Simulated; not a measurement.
# Rb2CuCl4, PBE +U: a self-consistent calculation at fixed positions

Program: an electronic-structure code (development build), plane waves with its own PAW datasets. The cell is a known structure type with other elements put in, at an estimated volume. It was generated, and needn't be a real material.

## Input

Lengths are in Å, energies in eV and positions fractional. Keys for the starting density, mixing and convergence are left out.

```yaml
crystal:
  lattice:
    - [0.0, 5.196864, 0.0]
    - [5.196864, 0.0, 0.0]
    - [2.598432, 2.598432, -7.968626]
  atoms:
    - { symbol: Rb, position: [0.362, 0.362, 0.276] }
    - { symbol: Rb, position: [0.638, 0.638, 0.724] }
    - { symbol: Cu, position: [0.0, 0.0, 0.0] }
    - { symbol: Cl, position: [0.6544, 0.1544, 0.6912] }
    - { symbol: Cl, position: [0.1544, 0.6544, 0.6912] }
    - { symbol: Cl, position: [0.3456, 0.8456, 0.3088] }
    - { symbol: Cl, position: [0.8456, 0.3456, 0.3088] }
kpoints:
  mp_grid: { grid: [4, 4, 3], shift: [0.0, 0.0, 0.5] }
magnetization:
  spin_polarized: true
  magnetic_field: 316.91
scf:
  occupations: { method: fermi_dirac }
hamiltonian:
  pseudopotentials: { kind: paw }
  xc: pbe
  hubbard:
    projectors: all-electron-ortho-atomic
    sites: [{ species: Cu, l: d, u_eff: 4.25 }]
basis:
  ecutwfc: 420
```

## Result

- Free energy: -17478.3605 eV per cell, -2496.9086 eV per atom (its zero depends on the PAW datasets)
- Energy extrapolated to zero smearing: -17478.3009 eV per cell
- Valence electrons: 65
- k-points at the start of the run: 17
- Spin: collinear
- Total spin moment of the cell: about 0.5 μB

Electrons near each atom are the smooth valence density's integral over a sphere (radii in Å: Rb 1.40, Cu 1.40, Cl 1.28). The spheres may overlap, only waves up to 11 Å⁻¹ are summed, and the values aren't ionic charges. The spin moments are the program's own, from other spheres that don't overlap.

| Atom | Electrons | Spin moment, μB |
|---|---|---|
| Rb 1 | 7.69 | 0.04 |
| Rb 2 | 7.69 | 0.04 |
| Cu 3 | 17.68 | -0.01 |
| Cl 4 | 6.20 | 0.10 |
| Cl 5 | 6.20 | 0.10 |
| Cl 6 | 6.20 | 0.10 |
| Cl 7 | 6.20 | 0.10 |

Eigenvalues of the Hubbard occupation matrices (spin up; spin down):

- Cu 3 3d: 1.00 1.00 1.00 1.00 1.00; 1.00 1.00 1.00 1.00 1.00

Long-wave Fourier components of the smooth valence density, as its integral over the cell times exp(-iG·r), in electrons:

| h k l | d, Å | Re | Im |
|---|---|---|---|
| 0 0 1 | 7.969 | 6.12 | 0.00 |
| 0 1 0 | 4.941 | 8.57 | 0.00 |
| 0 1 1 | 4.941 | 8.57 | 0.00 |
| 1 0 0 | 4.941 | 8.57 | 0.00 |
| 1 0 1 | 4.941 | 8.57 | 0.00 |
| 0 0 2 | 3.984 | -9.18 | 0.00 |
| 0 1 2 | 3.715 | 24.7 | 0.00 |
| 0 1 -1 | 3.715 | 24.7 | 0.00 |
| 1 0 2 | 3.715 | 24.7 | 0.00 |
| 1 0 -1 | 3.715 | 24.7 | 0.00 |
| 1 1 1 | 3.675 | 8.07 | 0.00 |
| 1 -1 0 | 3.675 | 8.07 | 0.00 |
| 1 1 0 | 3.337 | 19.4 | 0.00 |
| 1 1 2 | 3.337 | 19.4 | 0.00 |

This state isn't known to be the ground state.
